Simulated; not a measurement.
# Cs2Cd2Cl6, PBE: a self-consistent calculation at fixed positions

Program: an electronic-structure code (development build), plane waves with its own PAW datasets. The cell is strained, with displaced atoms. It was generated, and needn't be a real material.

## Input

Lengths are in Å, energies in eV and positions fractional. Keys for the starting density, mixing and convergence are left out.

```yaml
crystal:
  lattice:
    - [5.322645, -0.018665, -5.262811]
    - [0.057579, 5.236505, 0.076244]
    - [5.374075, 0.133823, 5.314241]
  atoms:
    - { symbol: Cs, position: [0.012158, 0.996456, 0.010568] }
    - { symbol: Cs, position: [0.497303, 0.027638, 0.50596] }
    - { symbol: Cd, position: [0.983106, 0.487827, 0.511298] }
    - { symbol: Cd, position: [0.497706, 0.47584, 0.010961] }
    - { symbol: Cl, position: [0.236358, 0.477746, 0.749332] }
    - { symbol: Cl, position: [0.743138, 0.499462, 0.250435] }
    - { symbol: Cl, position: [0.981742, 0.001816, 0.500749] }
    - { symbol: Cl, position: [0.530383, 0.001841, 0.005689] }
    - { symbol: Cl, position: [0.251323, 0.496032, 0.24299] }
    - { symbol: Cl, position: [0.743746, 0.464436, 0.744775] }
kpoints:
  mp_grid: { grid: [3, 4, 3], shift: [0.5, 0.0, 0.5] }
magnetization:
  spin_polarized: false
scf:
  occupations: { method: fermi_dirac }
  lower_state_search: "off"
hamiltonian:
  pseudopotentials: { kind: paw }
  xc: pbe
basis:
  ecutwfc: 420
```

## Result

- Free energy: -34342.0940 eV per cell, -3434.2094 eV per atom (its zero depends on the PAW datasets)
- Energy extrapolated to zero smearing: -34342.0940 eV per cell
- Valence electrons: 100
- k-points at the start of the run: 19
- Spin: not polarised

Electrons near each atom are the smooth valence density's integral over a sphere (radii in Å: Cs 1.40, Cd 1.40, Cl 1.28). The spheres may overlap, only waves up to 11 Å⁻¹ are summed, and the values aren't ionic charges.

| Atom | Electrons |
|---|---|
| Cs 1 | 6.68 |
| Cs 2 | 6.69 |
| Cd 3 | 18.58 |
| Cd 4 | 18.58 |
| Cl 5 | 6.21 |
| Cl 6 | 6.22 |
| Cl 7 | 6.23 |
| Cl 8 | 6.23 |
| Cl 9 | 6.22 |
| Cl 10 | 6.24 |

Long-wave Fourier components of the smooth valence density, as its integral over the cell times exp(-iG·r), in electrons:

| h k l | d, Å | Re | Im |
|---|---|---|---|
| 0 0 1 | 7.554 | 0.01 | -0.37 |
| 1 0 0 | 7.485 | -0.08 | 2.96 |
| 1 0 1 | 5.347 | -33.4 | 0.14 |
| 1 0 -1 | 5.287 | -33.1 | -4.99 |
| 0 1 0 | 5.234 | -33.1 | -7.15 |
| 0 1 1 | 4.376 | 1.85 | -0.35 |
| 1 -1 0 | 4.300 | -0.32 | -2.49 |
| 1 1 0 | 4.279 | 0.51 | 1.87 |
| 0 1 -1 | 4.232 | -1.47 | -0.01 |
| 1 1 1 | 3.781 | 29.6 | 2.81 |
| 0 0 2 | 3.777 | 29.5 | -6.28 |
| 1 -1 -1 | 3.774 | 29.8 | 2.67 |
| 2 0 0 | 3.742 | 28.9 | 1.01 |
| 1 -1 1 | 3.701 | 29.1 | -3.94 |

This state isn't known to be the ground state.
